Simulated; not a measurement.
# W2S4Se, a composed functional: a self-consistent calculation at fixed positions

Program: an electronic-structure code (development build), plane waves with its own PAW datasets. The cell is a crystal's, with a point defect. It was generated, and needn't be a real material.

## Input

Lengths are in Å, energies in eV and positions fractional. Keys for the starting density, mixing and convergence are left out.

```yaml
crystal:
  lattice:
    - [1.738872, 2.932706, 0.048418]
    - [-1.730429, 2.927831, -0.005172]
    - [0.209435, 0.097577, 13.309873]
  atoms:
    - { symbol: W, position: [0.3806, 0.28322, 0.23942] }
    - { symbol: W, position: [0.656242, 0.691673, 0.742665] }
    - { symbol: S, position: [0.316194, 0.356093, 0.623362] }
    - { symbol: S, position: [0.651184, 0.659963, 0.116878] }
    - { symbol: S, position: [0.335804, 0.346148, 0.8802] }
    - { symbol: S, position: [0.686432, 0.620058, 0.380345] }
    - { symbol: Se, position: [0.001071, 0.908874, 0.516368] }
kpoints:
  mp_grid: { grid: [6, 6, 2], shift: [0.5, 0.0, 0.5] }
magnetization:
  spin_polarized: false
scf:
  occupations: { method: methfessel_paxton, width: 0.0715 }
  lower_state_search: "off"
hamiltonian:
  pseudopotentials: { kind: paw }
  xc:
    exchange: { pbe: { weight: 1.0, kappa: 1.291, mu: 0.2313 } }
    correlation: { pbe: { weight: 1.0, beta: 0.078 } }
basis:
  ecutwfc: 420
```

## Result

- Free energy: -29911.4909 eV per cell, -4273.0701 eV per atom (its zero depends on the PAW datasets)
- Energy extrapolated to zero smearing: -29911.4905 eV per cell
- Valence electrons: 68
- k-points at the start of the run: 36
- Spin: not polarised

Electrons near each atom are the smooth valence density's integral over a sphere (radii in Å: W 1.40, S 1.32, Se 1.40). The spheres may overlap, only waves up to 11 Å⁻¹ are summed, and the values aren't ionic charges.

| Atom | Electrons |
|---|---|
| W 1 | 12.07 |
| W 2 | 12.13 |
| S 3 | 5.70 |
| S 4 | 5.30 |
| S 5 | 5.13 |
| S 6 | 5.28 |
| Se 7 | 15.18 |

Long-wave Fourier components of the smooth valence density, as its integral over the cell times exp(-iG·r), in electrons:

| h k l | d, Å | Re | Im |
|---|---|---|---|
| 0 0 1 | 13.304 | -15.1 | 1.78 |
| 0 0 2 | 6.652 | -8.34 | -5.63 |
| 0 0 3 | 4.435 | -12.7 | 3.50 |
| 0 0 4 | 3.326 | 14.3 | -0.90 |
| 1 0 0 | 2.988 | -3.30 | 0.95 |
| 0 1 0 | 2.981 | -1.21 | 5.37 |
| 1 0 1 | 2.937 | -16.1 | 1.78 |
| 1 1 0 | 2.930 | -2.62 | 5.75 |
| 0 1 -1 | 2.921 | 0.21 | -6.23 |
| 0 1 1 | 2.897 | -17.2 | -6.31 |
| 1 0 -1 | 2.894 | -6.56 | -2.95 |
| 1 1 1 | 2.870 | -3.89 | -4.69 |
| 1 1 -1 | 2.853 | -13.8 | -5.02 |
| 1 0 2 | 2.761 | 17.7 | -1.82 |

This state isn't known to be the ground state.
